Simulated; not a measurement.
# Pb4O2F2Cl2, r2SCAN: a self-consistent calculation at fixed positions

Program: an electronic-structure code (development build), plane waves with its own PAW datasets. The cell is a crystal's, with a point defect. It was generated, and needn't be a real material.

## Input

Lengths are in Å, energies in eV and positions fractional. Keys for the starting density, mixing and convergence are left out.

```yaml
crystal:
  lattice:
    - [-5.849715, -0.024127, -0.028751]
    - [-0.024147, -5.845819, 0.060405]
    - [0.04358, 2.856771, 6.360423]
  atoms:
    - { symbol: Pb, position: [0.760935, 0.920021, 0.291996] }
    - { symbol: O, position: [0.231102, 0.362537, 0.275379] }
    - { symbol: Pb, position: [0.782131, 0.614648, 0.731078] }
    - { symbol: Pb, position: [0.22026, 0.111782, 0.708562] }
    - { symbol: O, position: [0.016806, 0.260589, 0.501419] }
    - { symbol: Pb, position: [0.969008, 0.763869, 0.504986] }
    - { symbol: F, position: [0.510919, 0.251262, 0.501064] }
    - { symbol: F, position: [0.484665, 0.740426, 0.48422] }
    - { symbol: Cl, position: [0.749915, 0.257179, 0.989689] }
    - { symbol: Cl, position: [0.219986, 0.73966, 0.994509] }
kpoints:
  mp_grid: { grid: [3, 4, 3], shift: [0.5, 0.5, 0.0] }
magnetization:
  spin_polarized: false
scf:
  occupations: { method: fermi_dirac }
  lower_state_search: "off"
hamiltonian:
  pseudopotentials: { kind: paw }
  xc: r2scan
total_charge: 2
basis:
  ecutwfc: 500
```

## Result

- Free energy: -52609.0746 eV per cell, -5260.9075 eV per atom (its zero depends on the PAW datasets)
- Energy extrapolated to zero smearing: -52608.9705 eV per cell
- Valence electrons: 94
- k-points at the start of the run: 18
- Spin: not polarised

Electrons near each atom are the smooth valence density's integral over a sphere (radii in Å: Pb 1.40, O 0.95, F 0.96, Cl 1.28). The spheres may overlap, only waves up to 11 Å⁻¹ are summed, and the values aren't ionic charges.

| Atom | Electrons |
|---|---|
| Pb 1 | 11.88 |
| O 2 | 5.07 |
| Pb 3 | 11.87 |
| Pb 4 | 11.83 |
| O 5 | 5.44 |
| Pb 6 | 12.35 |
| F 7 | 6.61 |
| F 8 | 6.61 |
| Cl 9 | 6.00 |
| Cl 10 | 6.02 |

Long-wave Fourier components of the smooth valence density, as its integral over the cell times exp(-iG·r), in electrons:

| h k l | d, Å | Re | Im |
|---|---|---|---|
| 0 0 1 | 6.389 | -26.9 | 6.37 |
| 1 0 0 | 5.849 | 10.3 | 7.14 |
| 0 1 0 | 5.357 | 5.66 | 6.58 |
| 0 1 -1 | 5.274 | -4.95 | 0.62 |
| 1 0 -1 | 4.336 | -6.17 | -5.04 |
| 1 0 1 | 4.293 | 1.56 | 1.91 |
| 1 1 0 | 3.958 | -11.0 | 2.80 |
| 1 -1 0 | 3.944 | 13.1 | -7.07 |
| 1 1 -1 | 3.940 | -9.79 | 0.28 |
| 1 -1 1 | 3.894 | 9.64 | 5.63 |
| 0 1 1 | 3.477 | -2.27 | -7.45 |
| 0 1 -2 | 3.409 | -0.47 | 1.65 |
| 0 0 2 | 3.195 | 5.76 | 0.70 |
| 1 -1 -1 | 2.993 | -32.9 | -0.19 |

This state isn't known to be the ground state.
